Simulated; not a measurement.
# YRe2Ge2, r2SCAN: a self-consistent calculation at fixed positions

Program: an electronic-structure code (development build), plane waves with its own PAW datasets. The cell is a known structure type with other elements put in, then strained and with its atoms displaced. It was generated, and needn't be a real material.

## Input

Lengths are in Å, energies in eV and positions fractional. Keys for the starting density, mixing and convergence are left out.

```yaml
crystal:
  lattice:
    - [-0.088574, 4.142242, 0.042861]
    - [4.322881, -0.088574, -0.049929]
    - [2.175278, 1.976938, -5.032243]
  atoms:
    - { symbol: "Y", position: [0.002745, 0.984875, 0.006843] }
    - { symbol: Re, position: [0.735984, 0.234168, 0.518122] }
    - { symbol: Re, position: [0.247633, 0.720741, 0.502824] }
    - { symbol: Ge, position: [0.370267, 0.371121, 0.264419] }
    - { symbol: Ge, position: [0.629401, 0.621745, 0.75663] }
kpoints:
  mp_grid: { grid: [5, 5, 4], shift: [0.0, 0.0, 0.5] }
magnetization:
  spin_polarized: false
scf:
  occupations: { method: fermi_dirac }
  lower_state_search: "off"
hamiltonian:
  pseudopotentials: { kind: paw }
  xc: r2scan
basis:
  ecutwfc: 500
```

## Result

- Free energy: -34227.9940 eV per cell, -6845.5988 eV per atom (its zero depends on the PAW datasets)
- Energy extrapolated to zero smearing: -34227.9408 eV per cell
- Valence electrons: 69
- k-points at the start of the run: 50
- Spin: not polarised

Electrons near each atom are the smooth valence density's integral over a sphere (radii in Å: Y 1.40, Re 1.40, Ge 1.40). The spheres may overlap, only waves up to 11 Å⁻¹ are summed, and the values aren't ionic charges.

| Atom | Electrons |
|---|---|
| Y 1 | 8.81 |
| Re 2 | 13.88 |
| Re 3 | 13.88 |
| Ge 4 | 13.70 |
| Ge 5 | 13.68 |

Long-wave Fourier components of the smooth valence density, as its integral over the cell times exp(-iG·r), in electrons:

| h k l | d, Å | Re | Im |
|---|---|---|---|
| 0 0 1 | 5.027 | -16.5 | 1.28 |
| 0 1 1 | 4.001 | -6.57 | 1.18 |
| 0 1 0 | 3.937 | -9.72 | 0.17 |
| 1 0 0 | 3.854 | -9.16 | -0.18 |
| 1 0 1 | 3.801 | -9.12 | 0.61 |
| 1 -1 0 | 3.052 | 8.15 | 0.51 |
| 1 1 1 | 2.928 | 8.25 | -2.72 |
| 0 1 2 | 2.677 | 15.8 | -1.46 |
| 1 -1 -1 | 2.645 | 17.6 | -0.70 |
| 1 0 -1 | 2.630 | 18.8 | 1.14 |
| 0 1 -1 | 2.619 | 17.2 | 1.72 |
| 1 0 2 | 2.580 | 17.7 | -2.17 |
| 1 -1 1 | 2.575 | 17.7 | -2.80 |
| 1 1 2 | 2.532 | 17.1 | 0.83 |

This state isn't known to be the ground state.
